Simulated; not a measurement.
# Sb4Th2, r2SCAN: a self-consistent calculation at fixed positions

Program: an electronic-structure code (development build), plane waves with its own PAW datasets. The cell is strained, with displaced atoms. It was generated, and needn't be a real material.

## Input

Lengths are in Å, energies in eV and positions fractional. Keys for the starting density, mixing and convergence are left out.

```yaml
crystal:
  lattice:
    - [4.303566, 0.002989, -2.0e-05]
    - [0.002989, 4.304124, -0.005582]
    - [-4.1e-05, -0.011761, 9.063185]
  atoms:
    - { symbol: Sb, position: [0.032392, 0.999745, 0.002762] }
    - { symbol: Sb, position: [0.492379, 0.482947, 0.003586] }
    - { symbol: Th, position: [0.966408, 0.491889, 0.281693] }
    - { symbol: Th, position: [0.512348, 0.020497, 0.70485] }
    - { symbol: Sb, position: [0.984906, 0.507809, 0.661163] }
    - { symbol: Sb, position: [0.528528, 0.008963, 0.374746] }
kpoints:
  mp_grid: { grid: [4, 4, 2], shift: [0.5, 0.5, 0.5] }
magnetization:
  spin_polarized: false
scf:
  occupations: { method: fermi_dirac, width: 0.0117 }
  lower_state_search: "off"
hamiltonian:
  pseudopotentials: { kind: paw }
  xc: r2scan
basis:
  ecutwfc: 500
```

## Result

- Free energy: -52490.1020 eV per cell, -8748.3503 eV per atom (its zero depends on the PAW datasets)
- Energy extrapolated to zero smearing: -52490.1003 eV per cell
- Valence electrons: 84
- k-points at the start of the run: 16
- Spin: not polarised

Electrons near each atom are the smooth valence density's integral over a sphere (radii in Å: Sb 1.40, Th 1.40). The spheres may overlap, only waves up to 11 Å⁻¹ are summed, and the values aren't ionic charges.

| Atom | Electrons |
|---|---|
| Sb 1 | 13.18 |
| Sb 2 | 13.19 |
| Th 3 | 8.54 |
| Th 4 | 8.59 |
| Sb 5 | 13.41 |
| Sb 6 | 13.43 |

Long-wave Fourier components of the smooth valence density, as its integral over the cell times exp(-iG·r), in electrons:

| h k l | d, Å | Re | Im |
|---|---|---|---|
| 0 0 1 | 9.063 | 5.61 | 1.20 |
| 0 0 2 | 4.532 | 5.58 | -0.82 |
| 0 1 0 | 4.304 | 0.06 | -2.48 |
| 1 0 0 | 4.304 | -0.25 | 2.24 |
| 0 1 -1 | 3.892 | -1.86 | 4.80 |
| 1 0 -1 | 3.888 | 0.90 | -10.5 |
| 1 0 1 | 3.888 | 3.35 | 0.61 |
| 0 1 1 | 3.884 | -2.80 | -6.21 |
| 0 1 -2 | 3.125 | 3.71 | -14.4 |
| 1 0 -2 | 3.121 | -3.32 | 9.80 |
| 1 0 2 | 3.121 | -5.52 | -17.4 |
| 0 1 2 | 3.117 | 5.11 | 13.4 |
| 1 1 0 | 3.045 | -7.54 | 1.08 |
| 1 -1 0 | 3.041 | -7.73 | -3.37 |

This state isn't known to be the ground state.
